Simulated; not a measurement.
# O6WBa2Ni, r2SCAN: a self-consistent calculation at fixed positions

Program: an electronic-structure code (development build), plane waves with its own PAW datasets. The cell matches entry 1537303 of the Crystallography Open Database, at 0.965 times its volume per atom.

## Input

Lengths are in Å, energies in eV and positions fractional. Keys for the starting density, mixing and convergence are left out.

```yaml
crystal:
  lattice:
    - [0.0, 3.98576532, 3.98576532]
    - [3.98576532, 0.0, 3.98576532]
    - [3.98576532, 3.98576532, 0.0]
  atoms:
    - { symbol: O, position: [0.77, 0.23, 0.23] }
    - { symbol: O, position: [0.23, 0.77, 0.23] }
    - { symbol: O, position: [0.23, 0.77, 0.77] }
    - { symbol: O, position: [0.77, 0.23, 0.77] }
    - { symbol: O, position: [0.23, 0.23, 0.77] }
    - { symbol: O, position: [0.77, 0.77, 0.23] }
    - { symbol: W, position: [0.0, 0.0, 0.0] }
    - { symbol: Ba, position: [0.25, 0.25, 0.25] }
    - { symbol: Ba, position: [0.75, 0.75, 0.75] }
    - { symbol: Ni, position: [0.5, 0.5, 0.5] }
kpoints:
  mp_grid: { grid: [4, 4, 4], shift: [0.0, 0.0, 0.0] }
magnetization:
  spin_polarized: false
scf:
  occupations: { method: fermi_dirac, width: 0.1012 }
  lower_state_search: "off"
hamiltonian:
  pseudopotentials: { kind: paw }
  xc: r2scan
basis:
  ecutwfc: 500
```

## Result

- Free energy: -31591.0135 eV per cell, -3159.1014 eV per atom (its zero depends on the PAW datasets)
- Energy extrapolated to zero smearing: -31590.9198 eV per cell
- Valence electrons: 88
- k-points at the start of the run: 8
- Spin: not polarised

Electrons near each atom are the smooth valence density's integral over a sphere (radii in Å: O 0.95, W 1.40, Ba 1.40, Ni 1.38). The spheres may overlap, only waves up to 11 Å⁻¹ are summed, and the values aren't ionic charges.

| Atom | Electrons |
|---|---|
| O 1 | 5.85 |
| O 2 | 5.85 |
| O 3 | 5.85 |
| O 4 | 5.85 |
| O 5 | 5.85 |
| O 6 | 5.85 |
| W 7 | 14.59 |
| Ba 8 | 7.42 |
| Ba 9 | 7.42 |
| Ni 10 | 17.30 |

Long-wave Fourier components of the smooth valence density, as its integral over the cell times exp(-iG·r), in electrons:

| h k l | d, Å | Re | Im |
|---|---|---|---|
| 0 0 1 | 4.602 | -1.50 | 0.00 |
| 0 1 0 | 4.602 | -1.50 | 0.00 |
| 1 0 0 | 4.602 | -1.50 | 0.00 |
| 1 1 1 | 4.602 | -1.50 | 0.00 |
| 0 1 1 | 3.986 | 24.5 | 0.00 |
| 1 0 1 | 3.986 | 24.5 | 0.00 |
| 1 1 0 | 3.986 | 24.5 | 0.00 |
| 1 2 1 | 2.818 | 17.6 | 0.00 |
| 2 1 1 | 2.818 | 17.6 | 0.00 |
| 0 1 -1 | 2.818 | 17.6 | 0.00 |
| 1 0 -1 | 2.818 | 17.6 | 0.00 |
| 1 1 2 | 2.818 | 17.6 | 0.00 |
| 1 -1 0 | 2.818 | 17.6 | 0.00 |
| 1 1 -1 | 2.404 | -7.53 | 0.00 |

This state isn't known to be the ground state.
